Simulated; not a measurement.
# Gd2Hg2, r2SCAN +U: a self-consistent calculation at fixed positions

Program: an electronic-structure code (development build), plane waves with its own PAW datasets. The cell matches entry 1523855 of the Crystallography Open Database, at 0.966 times its volume per atom.

## Input

Lengths are in Å, energies in eV and positions fractional. Keys for the starting density, mixing and convergence are left out.

```yaml
crystal:
  lattice:
    - [3.67632929, 0.0, 0.0]
    - [0.0, 7.35265857, 0.0]
    - [0.0, 0.0, 3.67632929]
  atoms:
    - { symbol: Gd, position: [0.0, 0.0, 0.0] }
    - { symbol: Gd, position: [0.0, 0.5, 0.0] }
    - { symbol: Hg, position: [0.5, 0.25, 0.5] }
    - { symbol: Hg, position: [0.5, 0.75, 0.5] }
kpoints:
  mp_grid: { grid: [5, 3, 5], shift: [0.5, 0.5, 0.5] }
magnetization:
  spin_polarized: true
scf:
  occupations: { method: fermi_dirac }
hamiltonian:
  pseudopotentials: { kind: paw }
  xc: r2scan
  hubbard:
    projectors: all-electron-ortho-atomic
    sites: [{ species: Gd, l: f, u_eff: 4.46 }]
basis:
  ecutwfc: 500
```

## Result

- Free energy: -46350.1338 eV per cell, -11587.5334 eV per atom (its zero depends on the PAW datasets)
- Energy extrapolated to zero smearing: -46350.0872 eV per cell
- Valence electrons: 76
- k-points at the start of the run: 12
- Spin: collinear
- Total spin moment of the cell: about 15.6 μB

Electrons near each atom are the smooth valence density's integral over a sphere (radii in Å: Gd 1.40, Hg 1.40). The spheres may overlap, only waves up to 11 Å⁻¹ are summed, and the values aren't ionic charges. The spin moments are the program's own, from other spheres that don't overlap.

| Atom | Electrons | Spin moment, μB |
|---|---|---|
| Gd 1 | 15.69 | 7.36 |
| Gd 2 | 15.69 | 7.36 |
| Hg 3 | 18.74 | 0.04 |
| Hg 4 | 18.74 | 0.04 |

Long-wave Fourier components of the smooth valence density, as its integral over the cell times exp(-iG·r), in electrons:

| h k l | d, Å | Re | Im |
|---|---|---|---|
| 0 0 1 | 3.676 | -4.84 | 0.00 |
| 1 0 0 | 3.676 | -4.84 | 0.00 |
| 0 2 0 | 3.676 | -4.86 | 0.00 |
| 1 0 1 | 2.600 | 39.8 | 0.00 |
| 1 0 -1 | 2.600 | 39.8 | 0.00 |
| 0 2 1 | 2.600 | 39.8 | 0.00 |
| 0 2 -1 | 2.600 | 39.8 | 0.00 |
| 1 2 0 | 2.600 | 39.8 | 0.00 |
| 1 -2 0 | 2.600 | 39.8 | 0.00 |
| 1 2 1 | 2.123 | -2.54 | 0.00 |
| 1 2 -1 | 2.123 | -2.54 | 0.00 |
| 1 -2 1 | 2.123 | -2.54 | 0.00 |
| 1 -2 -1 | 2.123 | -2.54 | 0.00 |
| 0 0 2 | 1.838 | 24.7 | 0.00 |

This state isn't known to be the ground state.
